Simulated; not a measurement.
# Gd4Ni2Fe4, PBE: a self-consistent calculation at fixed positions

Program: an electronic-structure code (development build), plane waves with its own PAW datasets. The cell is a known structure type with other elements put in, then strained and with its atoms displaced. It was generated, and needn't be a real material.

## Input

Lengths are in Å, energies in eV and positions fractional. Keys for the starting density, mixing and convergence are left out.

```yaml
crystal:
  lattice:
    - [5.46419, 0.0668, 0.005599]
    - [0.053273, 4.309048, 0.11871]
    - [0.007623, 0.202643, 7.341353]
  atoms:
    - { symbol: Gd, position: [0.255175, 0.512004, 0.810536] }
    - { symbol: Gd, position: [0.754808, 0.484603, 0.193174] }
    - { symbol: Ni, position: [0.000555, 0.998588, 0.000738] }
    - { symbol: Ni, position: [0.50276, 0.003866, 0.008017] }
    - { symbol: Fe, position: [0.246366, 0.493161, 0.152295] }
    - { symbol: Fe, position: [0.744673, 0.517925, 0.837253] }
    - { symbol: Fe, position: [0.020443, 0.487332, 0.50239] }
    - { symbol: Fe, position: [0.502779, 0.493311, 0.503831] }
    - { symbol: Gd, position: [0.229961, 0.990952, 0.371618] }
    - { symbol: Gd, position: [0.739615, 0.996635, 0.624551] }
kpoints:
  mp_grid: { grid: [4, 4, 3], shift: [0.0, 0.5, 0.0] }
magnetization:
  spin_polarized: false
scf:
  occupations: { method: fermi_dirac }
  lower_state_search: "off"
hamiltonian:
  pseudopotentials: { kind: paw }
  xc: pbe
basis:
  ecutwfc: 420
```

## Result

- Free energy: -66901.0962 eV per cell, -6690.1096 eV per atom (its zero depends on the PAW datasets)
- Energy extrapolated to zero smearing: -66899.6714 eV per cell
- Valence electrons: 172
- k-points at the start of the run: 24
- Spin: not polarised

Electrons near each atom are the smooth valence density's integral over a sphere (radii in Å: Gd 1.40, Ni 1.38, Fe 1.40). The spheres may overlap, only waves up to 11 Å⁻¹ are summed, and the values aren't ionic charges.

| Atom | Electrons |
|---|---|
| Gd 1 | 16.18 |
| Gd 2 | 16.11 |
| Ni 3 | 17.48 |
| Ni 4 | 17.48 |
| Fe 5 | 15.79 |
| Fe 6 | 15.76 |
| Fe 7 | 15.90 |
| Fe 8 | 15.87 |
| Gd 9 | 16.18 |
| Gd 10 | 16.19 |

Long-wave Fourier components of the smooth valence density, as its integral over the cell times exp(-iG·r), in electrons:

| h k l | d, Å | Re | Im |
|---|---|---|---|
| 0 0 1 | 7.333 | 9.59 | -0.21 |
| 1 0 0 | 5.463 | 0.60 | -1.29 |
| 1 0 1 | 4.383 | -17.1 | -2.33 |
| 1 0 -1 | 4.379 | 16.1 | 3.10 |
| 0 1 0 | 4.303 | -22.6 | -0.18 |
| 0 1 1 | 3.804 | 11.7 | -0.84 |
| 0 0 2 | 3.667 | 26.3 | -2.89 |
| 0 1 -1 | 3.625 | 18.5 | 2.84 |
| 1 1 0 | 3.421 | 1.36 | 1.72 |
| 1 -1 0 | 3.341 | 0.62 | 1.75 |
| 1 1 1 | 3.155 | -17.2 | -0.72 |
| 1 -1 -1 | 3.090 | 16.1 | -3.21 |
| 1 1 -1 | 3.049 | 14.7 | 1.44 |
| 1 0 2 | 3.046 | 14.4 | 0.13 |

This state isn't known to be the ground state.
